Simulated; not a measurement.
# TiCs2Br6, CAM-B3LYP: a self-consistent calculation at fixed positions

Program: an electronic-structure code (development build), plane waves with its own PAW datasets. The cell is a known structure type with other elements put in, then strained and with its atoms displaced. It was generated, and needn't be a real material.

## Input

Lengths are in Å, energies in eV and positions fractional. Keys for the starting density, mixing and convergence are left out.

```yaml
crystal:
  lattice:
    - [-0.106706, 5.3092, 5.1885]
    - [5.112427, -0.021265, 5.103059]
    - [5.11582, 5.227153, -0.024658]
  atoms:
    - { symbol: Ti, position: [0.995364, 0.994009, 0.012735] }
    - { symbol: Cs, position: [0.255641, 0.245264, 0.240223] }
    - { symbol: Cs, position: [0.77515, 0.712118, 0.731365] }
    - { symbol: Br, position: [0.766845, 0.242392, 0.238929] }
    - { symbol: Br, position: [0.254578, 0.749063, 0.212708] }
    - { symbol: Br, position: [0.202716, 0.77659, 0.77776] }
    - { symbol: Br, position: [0.755502, 0.239406, 0.782779] }
    - { symbol: Br, position: [0.234242, 0.251959, 0.755956] }
    - { symbol: Br, position: [0.786379, 0.769633, 0.231007] }
kpoints:
  mp_grid: { grid: [2, 2, 2], shift: [0, 0, 0] }
magnetization:
  spin_polarized: false
scf:
  occupations: { method: fermi_dirac, width: 0.0886 }
hamiltonian:
  pseudopotentials: { kind: paw }
  xc: cam_b3lyp
basis:
  ecutwfc: 420
```

## Result

The hybrid ran on the mesh above. Its free energy and density were then corrected to a 3×3×3 mesh, by adding the change that a BLYP run showed between the two meshes.

- Free energy: -30691.2353 eV per cell, -3410.1373 eV per atom (its zero depends on the PAW datasets)
- Valence electrons: 72
- k-points at the start of the run: 8
- Spin: not polarised

Electrons near each atom are the smooth valence density's integral over a sphere (radii in Å: Ti 1.40, Cs 1.40, Br 1.40). The spheres may overlap, only waves up to 11 Å⁻¹ are summed, and the values aren't ionic charges.

| Atom | Electrons |
|---|---|
| Ti 1 | 11.17 |
| Cs 2 | 6.69 |
| Cs 3 | 6.70 |
| Br 4 | 6.18 |
| Br 5 | 6.19 |
| Br 6 | 6.23 |
| Br 7 | 6.19 |
| Br 8 | 6.16 |
| Br 9 | 6.27 |

Long-wave Fourier components of the smooth valence density, as its integral over the cell times exp(-iG·r), in electrons:

| h k l | d, Å | Re | Im |
|---|---|---|---|
| 1 0 0 | 6.111 | 15.1 | 0.26 |
| 0 0 1 | 5.985 | 14.4 | -0.73 |
| 0 1 0 | 5.977 | 10.9 | -0.04 |
| 1 1 1 | 5.945 | 15.1 | -0.23 |
| 1 0 1 | 5.278 | 8.40 | -0.02 |
| 0 1 1 | 5.166 | 8.75 | -1.64 |
| 1 1 0 | 5.157 | 8.54 | 2.00 |
| 1 -1 0 | 3.728 | 8.81 | -2.61 |
| 2 1 1 | 3.710 | 9.17 | 2.30 |
| 1 0 -1 | 3.689 | 9.06 | -1.29 |
| 0 1 -1 | 3.668 | 8.87 | 1.97 |
| 1 1 2 | 3.656 | 9.09 | 0.94 |
| 1 2 1 | 3.612 | 8.36 | 4.50 |
| 2 0 1 | 3.204 | 8.73 | 0.08 |

This state isn't known to be the ground state.
